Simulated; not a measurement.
# Cu4Y6, r2SCAN: a self-consistent calculation at fixed positions

Program: an electronic-structure code (development build), plane waves with its own PAW datasets. The cell is a crystal's, with a point defect. It was generated, and needn't be a real material.

## Input

Lengths are in Å, energies in eV and positions fractional. Keys for the starting density, mixing and convergence are left out.

```yaml
crystal:
  lattice:
    - [8.021848, -0.180831, 0.131265]
    - [-0.180831, 8.196187, -0.150997]
    - [0.063637, -0.073203, 3.804387]
  atoms:
    - { symbol: Cu, position: [0.593529, 0.122171, 0.992345] }
    - { symbol: Cu, position: [0.850672, 0.619027, 0.943835] }
    - { symbol: "Y", position: [0.376668, 0.876001, 0.004064] }
    - { symbol: Cu, position: [0.143978, 0.345413, 0.017317] }
    - { symbol: "Y", position: [0.036532, 0.997838, 0.080383] }
    - { symbol: "Y", position: [0.495473, 0.528982, 0.028886] }
    - { symbol: Cu, position: [0.175158, 0.628381, 0.50919] }
    - { symbol: "Y", position: [0.335567, 0.167504, 0.579758] }
    - { symbol: "Y", position: [0.836322, 0.342276, 0.568933] }
    - { symbol: "Y", position: [0.65104, 0.835687, 0.484174] }
kpoints:
  mp_grid: { grid: [3, 3, 5], shift: [0.0, 0.0, 0.5] }
magnetization:
  spin_polarized: false
scf:
  occupations: { method: gaussian, width: 0.2139 }
  lower_state_search: "off"
hamiltonian:
  pseudopotentials: { kind: paw }
  xc: r2scan
basis:
  ecutwfc: 500
```

## Result

- Free energy: -49680.1015 eV per cell, -4968.0102 eV per atom (its zero depends on the PAW datasets)
- Energy extrapolated to zero smearing: -49679.9770 eV per cell
- Valence electrons: 142
- k-points at the start of the run: 23
- Spin: not polarised

Electrons near each atom are the smooth valence density's integral over a sphere (radii in Å: Cu 1.40, Y 1.40). The spheres may overlap, only waves up to 11 Å⁻¹ are summed, and the values aren't ionic charges.

| Atom | Electrons |
|---|---|
| Cu 1 | 18.55 |
| Cu 2 | 18.35 |
| Y 3 | 9.28 |
| Cu 4 | 18.39 |
| Y 5 | 8.84 |
| Y 6 | 8.84 |
| Cu 7 | 18.13 |
| Y 8 | 9.01 |
| Y 9 | 8.75 |
| Y 10 | 8.94 |

Long-wave Fourier components of the smooth valence density, as its integral over the cell times exp(-iG·r), in electrons:

| h k l | d, Å | Re | Im |
|---|---|---|---|
| 0 1 0 | 8.186 | -11.6 | -1.62 |
| 1 0 0 | 8.013 | 2.27 | -7.26 |
| 1 -1 0 | 5.855 | -19.6 | 1.07 |
| 1 1 0 | 5.605 | -29.5 | 9.04 |
| 0 2 0 | 4.093 | -0.92 | -22.6 |
| 2 0 0 | 4.006 | -7.64 | -18.6 |
| 0 0 1 | 3.801 | 31.5 | 6.33 |
| 1 -2 0 | 3.711 | -10.4 | -3.28 |
| 2 -1 0 | 3.662 | 28.7 | 0.38 |
| 1 2 0 | 3.582 | 7.81 | 9.01 |
| 2 1 0 | 3.538 | 1.32 | -12.4 |
| 0 1 -1 | 3.497 | 3.24 | -10.2 |
| 1 0 1 | 3.477 | -8.84 | 11.9 |
| 0 1 1 | 3.400 | 3.76 | -20.6 |

This state isn't known to be the ground state.
